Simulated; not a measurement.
# PdZn, HSE06: a self-consistent calculation at fixed positions

Program: an electronic-structure code (development build), plane waves with its own PAW datasets. The cell is a known structure type with other elements put in, then strained and with its atoms displaced. It was generated, and needn't be a real material.

## Input

Lengths are in Å, energies in eV and positions fractional. Keys for the starting density, mixing and convergence are left out.

```yaml
crystal:
  lattice:
    - [2.970378, 0.03083, -0.030213]
    - [0.03083, 2.922406, 0.018316]
    - [-0.030213, 0.018316, 2.96848]
  atoms:
    - { symbol: Pd, position: [0.011479, 0.038696, 0.97859] }
    - { symbol: Zn, position: [0.595631, 0.552453, 0.452148] }
kpoints:
  mp_grid: { grid: [4, 4, 4], shift: [0, 0, 0] }
magnetization:
  spin_polarized: false
scf:
  occupations: { method: fermi_dirac }
hamiltonian:
  pseudopotentials: { kind: paw }
  xc: hse06
basis:
  ecutwfc: 420
```

## Result

The hybrid ran on the mesh above. Its free energy and density were then corrected to a 6×6×6 mesh, by adding the change that a PBE run showed between the two meshes.

- Free energy: -10295.1632 eV per cell, -5147.5816 eV per atom (its zero depends on the PAW datasets)
- Valence electrons: 30
- k-points at the start of the run: 36
- Spin: not polarised

Electrons near each atom are the smooth valence density's integral over a sphere (radii in Å: Pd 1.40, Zn 1.40). The spheres may overlap, only waves up to 11 Å⁻¹ are summed, and the values aren't ionic charges.

| Atom | Electrons |
|---|---|
| Pd 1 | 17.67 |
| Zn 2 | 11.83 |

Long-wave Fourier components of the smooth valence density, as its integral over the cell times exp(-iG·r), in electrons:

| h k l | d, Å | Re | Im |
|---|---|---|---|
| 1 0 0 | 2.969 | 4.63 | 3.96 |
| 0 0 1 | 2.968 | 3.45 | -0.95 |
| 0 1 0 | 2.922 | 3.23 | -0.05 |
| 1 0 -1 | 2.121 | 12.0 | -6.91 |
| 1 1 0 | 2.105 | 11.6 | -7.83 |
| 0 1 1 | 2.095 | 14.5 | -1.05 |
| 1 0 1 | 2.078 | 14.1 | -1.47 |
| 0 1 -1 | 2.069 | 12.5 | -6.75 |
| 1 -1 0 | 2.061 | 14.0 | -0.44 |
| 1 1 -1 | 1.721 | 3.28 | 2.81 |
| 1 1 1 | 1.713 | 1.05 | 2.28 |
| 1 -1 -1 | 1.712 | 0.95 | 3.24 |
| 1 -1 1 | 1.675 | -0.31 | 1.47 |
| 2 0 0 | 1.485 | 5.80 | -5.10 |

This state isn't known to be the ground state.
